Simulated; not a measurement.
# PrO6C3H3, a composed functional: a self-consistent calculation at fixed positions

Program: an electronic-structure code (development build), plane waves with its own PAW datasets. The cell matches entry 7004548 of the Crystallography Open Database, at 0.988 times its volume per atom.

## Input

Lengths are in Å, energies in eV and positions fractional. Keys for the starting density, mixing and convergence are left out.

```yaml
crystal:
  lattice:
    - [5.29507169, 3.0571142, 1.35453933]
    - [-5.29507169, 3.0571142, 1.35453933]
    - [0.0, -6.11421845, 1.35453933]
  atoms:
    - { symbol: Pr, position: [0.4832, 0.4833, 0.4832] }
    - { symbol: O, position: [0.3673, 0.3673, 0.7706] }
    - { symbol: O, position: [0.7706, 0.3673, 0.3673] }
    - { symbol: O, position: [0.3673, 0.7706, 0.3673] }
    - { symbol: O, position: [0.0705, 0.0705, 0.8155] }
    - { symbol: O, position: [0.8155, 0.0705, 0.0705] }
    - { symbol: O, position: [0.0705, 0.8155, 0.0705] }
    - { symbol: C, position: [0.097, 0.0969, 0.6381] }
    - { symbol: C, position: [0.6381, 0.097, 0.0969] }
    - { symbol: C, position: [0.0969, 0.6381, 0.097] }
    - { symbol: H, position: [0.8992, 0.8993, 0.3891] }
    - { symbol: H, position: [0.3891, 0.8992, 0.8993] }
    - { symbol: H, position: [0.8993, 0.3891, 0.8992] }
kpoints:
  mp_grid: { grid: [5, 5, 5], shift: [0.5, 0.5, 0.5] }
magnetization:
  spin_polarized: false
scf:
  occupations: { method: fermi_dirac }
  lower_state_search: standard
hamiltonian:
  pseudopotentials: { kind: paw }
  xc: { exchange: r2scan, correlation: pbe }
basis:
  ecutwfc: 500
```

## Result

- Free energy: -11163.4095 eV per cell, -858.7238 eV per atom (its zero depends on the PAW datasets)
- Energy extrapolated to zero smearing: -11163.2545 eV per cell
- Valence electrons: 64
- k-points at the start of the run: 63
- Spin: not polarised

Electrons near each atom are the smooth valence density's integral over a sphere (radii in Å: Pr 1.40, O 0.95, C 1.06, H 0.66). The spheres may overlap, only waves up to 11 Å⁻¹ are summed, and the values aren't ionic charges.

| Atom | Electrons |
|---|---|
| Pr 1 | 10.23 |
| O 2 | 6.03 |
| O 3 | 6.03 |
| O 4 | 6.03 |
| O 5 | 6.04 |
| O 6 | 6.04 |
| O 7 | 6.04 |
| C 8 | 5.84 |
| C 9 | 5.84 |
| C 10 | 5.84 |
| H 11 | 1.14 |
| H 12 | 1.14 |
| H 13 | 1.14 |

Long-wave Fourier components of the smooth valence density, as its integral over the cell times exp(-iG·r), in electrons:

| h k l | d, Å | Re | Im |
|---|---|---|---|
| 1 -1 0 | 5.295 | 7.25 | 0.00 |
| 0 1 -1 | 5.295 | 7.25 | -0.01 |
| 1 0 -1 | 5.295 | 7.25 | 0.00 |
| 0 1 0 | 3.715 | 1.01 | -3.43 |
| 1 0 0 | 3.715 | 1.01 | -3.44 |
| 0 0 1 | 3.715 | 1.01 | -3.44 |
| 1 -2 1 | 3.057 | -8.06 | 1.75 |
| 2 -1 -1 | 3.057 | -8.06 | -1.74 |
| 1 1 -2 | 3.057 | -8.06 | 1.74 |
| 1 1 -1 | 3.041 | -4.95 | 16.3 |
| 1 -1 1 | 3.041 | -4.95 | 16.3 |
| 1 -1 -1 | 3.041 | -4.95 | -16.3 |
| 2 -2 0 | 2.647 | 14.4 | 0.01 |
| 0 2 -2 | 2.647 | 14.4 | -0.01 |

This state isn't known to be the ground state.
